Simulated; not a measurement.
# Ta4Fe2, PBE with spin-orbit coupling: a self-consistent calculation at fixed positions

Program: an electronic-structure code (development build), plane waves with its own PAW datasets. The cell is a known structure type with other elements put in, at an estimated volume. It was generated, and needn't be a real material.

## Input

Lengths are in Å, energies in eV and positions fractional. Keys for the starting density, mixing and convergence are left out.

```yaml
crystal:
  lattice:
    - [5.366434, 0.0, 0.0]
    - [0.0, 5.366434, 0.0]
    - [0.0, 0.0, 3.588672]
  atoms:
    - { symbol: Ta, position: [0.306, 0.306, 0.0] }
    - { symbol: Ta, position: [0.194, 0.806, 0.5] }
    - { symbol: Ta, position: [0.694, 0.694, 0.0] }
    - { symbol: Ta, position: [0.806, 0.194, 0.5] }
    - { symbol: Fe, position: [0.0, 0.0, 0.0] }
    - { symbol: Fe, position: [0.5, 0.5, 0.5] }
kpoints:
  mp_grid: { grid: [4, 4, 5], shift: [0.0, 0.0, 0.0] }
magnetization:
  noncollinear: true
  spin_orbit: true
scf:
  occupations: { method: fermi_dirac, width: 0.0696 }
hamiltonian:
  pseudopotentials: { kind: paw_fr }
  xc: pbe
basis:
  ecutwfc: 420
```

## Result

- Free energy: -48776.1516 eV per cell, -8129.3586 eV per atom (its zero depends on the PAW datasets)
- Energy extrapolated to zero smearing: -48776.1029 eV per cell
- Valence electrons: 84
- k-points at the start of the run: 18
- Spin: spinor wavefunctions, with every site's spin moment under 0.01 μB

Electrons near each atom are the smooth valence density's integral over a sphere (radii in Å: Ta 1.40, Fe 1.40). The spheres may overlap, only waves up to 11 Å⁻¹ are summed, and the values aren't ionic charges.

| Atom | Electrons |
|---|---|
| Ta 1 | 11.37 |
| Ta 2 | 11.37 |
| Ta 3 | 11.37 |
| Ta 4 | 11.37 |
| Fe 5 | 17.18 |
| Fe 6 | 17.18 |

Long-wave Fourier components of the smooth valence density, as its integral over the cell times exp(-iG·r), in electrons:

| h k l | d, Å | Re | Im |
|---|---|---|---|
| 1 1 0 | 3.795 | 29.9 | 0.00 |
| 1 -1 0 | 3.795 | 29.9 | 0.00 |
| 0 1 1 | 2.983 | 14.0 | 0.00 |
| 0 1 -1 | 2.983 | 14.0 | 0.00 |
| 1 0 1 | 2.983 | 14.0 | 0.00 |
| 1 0 -1 | 2.983 | 14.0 | 0.00 |
| 0 2 0 | 2.683 | 4.23 | 0.00 |
| 2 0 0 | 2.683 | 4.23 | 0.00 |
| 1 1 1 | 2.607 | -19.1 | 0.00 |
| 1 1 -1 | 2.607 | -19.1 | 0.00 |
| 1 -1 1 | 2.607 | 19.1 | 0.00 |
| 1 -1 -1 | 2.607 | 19.1 | 0.00 |
| 1 2 0 | 2.400 | 11.6 | 0.00 |
| 1 -2 0 | 2.400 | -11.6 | 0.00 |

This state isn't known to be the ground state.
